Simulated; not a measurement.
# S8Mn2Yb4, r2SCAN +U: a self-consistent calculation at fixed positions

Program: an electronic-structure code (development build), plane waves with its own PAW datasets. The cell is strained, with displaced atoms. It was generated, and needn't be a real material.

## Input

Lengths are in Å, energies in eV and positions fractional. Keys for the starting density, mixing and convergence are left out.

```yaml
crystal:
  lattice:
    - [0.132964, 5.389802, 5.518479]
    - [5.444307, 0.079226, 5.572217]
    - [5.389413, 5.388646, 0.13412]
  atoms:
    - { symbol: S, position: [0.366983, 0.385176, 0.41183] }
    - { symbol: S, position: [0.386936, 0.842513, 0.889582] }
    - { symbol: S, position: [0.350633, 0.348991, 0.883926] }
    - { symbol: S, position: [0.85576, 0.380111, 0.854909] }
    - { symbol: S, position: [0.854271, 0.379039, 0.39975] }
    - { symbol: S, position: [0.836714, 0.892474, 0.875119] }
    - { symbol: S, position: [0.384343, 0.856174, 0.371368] }
    - { symbol: S, position: [0.855176, 0.877681, 0.3872] }
    - { symbol: Mn, position: [0.009378, 0.971588, 0.009271] }
    - { symbol: Mn, position: [0.272538, 0.216194, 0.247553] }
    - { symbol: Yb, position: [0.671564, 0.626876, 0.592406] }
    - { symbol: Yb, position: [0.137694, 0.638611, 0.639791] }
    - { symbol: Yb, position: [0.588423, 0.621721, 0.12872] }
    - { symbol: Yb, position: [0.640515, 0.135783, 0.622393] }
kpoints:
  mp_grid: { grid: [3, 3, 3], shift: [0.5, 0.0, 0.5] }
magnetization:
  spin_polarized: false
scf:
  occupations: { method: fermi_dirac, width: 0.0166 }
hamiltonian:
  pseudopotentials: { kind: paw }
  xc: r2scan
  hubbard:
    projectors: all-electron-ortho-atomic
    sites:
      - { species: Mn, l: d, u_eff: 5.79 }
      - { species: Yb, l: f, u_eff: 5.78 }
basis:
  ecutwfc: 500
```

## Result

- Free energy: -70281.4284 eV per cell, -5020.1020 eV per atom (its zero depends on the PAW datasets)
- Energy extrapolated to zero smearing: -70281.4234 eV per cell
- Valence electrons: 174
- k-points at the start of the run: 14
- Spin: not polarised

Electrons near each atom are the smooth valence density's integral over a sphere (radii in Å: S 1.32, Mn 1.40, Yb 1.40). The spheres may overlap, only waves up to 11 Å⁻¹ are summed, and the values aren't ionic charges.

| Atom | Electrons |
|---|---|
| S 1 | 5.45 |
| S 2 | 5.50 |
| S 3 | 5.49 |
| S 4 | 5.40 |
| S 5 | 5.50 |
| S 6 | 5.48 |
| S 7 | 5.54 |
| S 8 | 5.53 |
| Mn 9 | 14.02 |
| Mn 10 | 14.06 |
| Yb 11 | 22.44 |
| Yb 12 | 22.28 |
| Yb 13 | 22.33 |
| Yb 14 | 22.36 |

Eigenvalues of the Hubbard occupation matrices (for one spin):

- Mn 9 3d: 0.14 0.17 0.36 0.99 0.99
- Mn 10 3d: 0.10 0.17 0.42 0.99 0.99
- Yb 11 4f: 0.87 0.99 0.99 0.99 0.99 1.00 1.00
- Yb 12 4f: 0.94 0.97 0.98 0.99 0.99 1.00 1.00
- Yb 13 4f: 0.91 0.96 0.99 0.99 1.00 1.00 1.00
- Yb 14 4f: 0.87 0.99 0.99 0.99 0.99 1.00 1.00

Long-wave Fourier components of the smooth valence density, as its integral over the cell times exp(-iG·r), in electrons:

| h k l | d, Å | Re | Im |
|---|---|---|---|
| 1 1 1 | 6.358 | -19.8 | -15.5 |
| 0 1 0 | 6.235 | -14.9 | 20.2 |
| 0 0 1 | 6.154 | -20.1 | 15.1 |
| 1 0 0 | 6.153 | -18.6 | 18.3 |
| 1 1 0 | 5.475 | 5.02 | 1.44 |
| 1 0 1 | 5.349 | -5.68 | -0.76 |
| 0 1 1 | 5.348 | 5.11 | -0.88 |
| 1 2 1 | 3.893 | 21.0 | 12.5 |
| 2 1 1 | 3.854 | 22.7 | 19.1 |
| 1 1 2 | 3.809 | 22.2 | -12.0 |
| 0 1 -1 | 3.799 | 21.8 | 2.81 |
| 1 0 -1 | 3.761 | 20.9 | -18.7 |
| 1 -1 0 | 3.755 | 20.7 | -4.84 |
| 2 2 1 | 3.337 | 19.5 | -53.9 |

This state isn't known to be the ground state.
